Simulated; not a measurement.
# Te8Ru4, r2SCAN: a self-consistent calculation at fixed positions

Program: an electronic-structure code (development build), plane waves with its own PAW datasets. The cell is a known structure type with other elements put in, then strained and with its atoms displaced. It was generated, and needn't be a real material.

## Input

Lengths are in Å, energies in eV and positions fractional. Keys for the starting density, mixing and convergence are left out.

```yaml
crystal:
  lattice:
    - [6.120684, 0.102312, 0.103051]
    - [0.102312, 6.40385, 0.128897]
    - [0.103051, 0.128897, 6.310544]
  atoms:
    - { symbol: Te, position: [0.381617, 0.380287, 0.383285] }
    - { symbol: Te, position: [0.119676, 0.618486, 0.88226] }
    - { symbol: Te, position: [0.883164, 0.114491, 0.618878] }
    - { symbol: Te, position: [0.623401, 0.879163, 0.121804] }
    - { symbol: Te, position: [0.618972, 0.603093, 0.618568] }
    - { symbol: Te, position: [0.879722, 0.377431, 0.112301] }
    - { symbol: Te, position: [0.11197, 0.873203, 0.379189] }
    - { symbol: Te, position: [0.375578, 0.118341, 0.88542] }
    - { symbol: Ru, position: [0.997794, 0.999525, 0.001843] }
    - { symbol: Ru, position: [0.488559, 0.001048, 0.497571] }
    - { symbol: Ru, position: [0.49956, 0.504831, 0.989505] }
    - { symbol: Ru, position: [0.009072, 0.488223, 0.509297] }
kpoints:
  mp_grid: { grid: [3, 3, 3], shift: [0.5, 0.0, 0.5] }
magnetization:
  spin_polarized: false
scf:
  occupations: { method: fermi_dirac }
  lower_state_search: "off"
hamiltonian:
  pseudopotentials: { kind: paw }
  xc: r2scan
basis:
  ecutwfc: 500
```

## Result

- Free energy: -79523.6991 eV per cell, -6626.9749 eV per atom (its zero depends on the PAW datasets)
- Energy extrapolated to zero smearing: -79523.6981 eV per cell
- Valence electrons: 192
- k-points at the start of the run: 14
- Spin: not polarised

Electrons near each atom are the smooth valence density's integral over a sphere (radii in Å: Te 1.40, Ru 1.40). The spheres may overlap, only waves up to 11 Å⁻¹ are summed, and the values aren't ionic charges.

| Atom | Electrons |
|---|---|
| Te 1 | 14.41 |
| Te 2 | 14.39 |
| Te 3 | 14.36 |
| Te 4 | 14.36 |
| Te 5 | 14.40 |
| Te 6 | 14.35 |
| Te 7 | 14.37 |
| Te 8 | 14.35 |
| Ru 9 | 15.55 |
| Ru 10 | 15.39 |
| Ru 11 | 15.51 |
| Ru 12 | 15.50 |

Long-wave Fourier components of the smooth valence density, as its integral over the cell times exp(-iG·r), in electrons:

| h k l | d, Å | Re | Im |
|---|---|---|---|
| 0 1 0 | 6.397 | -0.90 | -1.11 |
| 0 0 1 | 6.304 | 0.46 | 1.29 |
| 1 0 0 | 6.116 | 0.94 | -1.35 |
| 0 1 1 | 4.582 | 1.79 | -1.50 |
| 1 1 0 | 4.492 | 1.55 | -0.02 |
| 1 0 1 | 4.462 | 0.94 | 1.68 |
| 0 1 -1 | 4.404 | -0.41 | 4.03 |
| 1 -1 0 | 4.352 | 1.37 | 0.14 |
| 1 0 -1 | 4.321 | -0.07 | 1.23 |
| 1 1 1 | 3.751 | 11.9 | 0.28 |
| 1 -1 -1 | 3.589 | 10.1 | 0.36 |
| 1 -1 1 | 3.575 | 11.1 | 0.78 |
| 1 1 -1 | 3.573 | 9.23 | -1.60 |
| 0 2 0 | 3.199 | 48.0 | 1.28 |

This state isn't known to be the ground state.
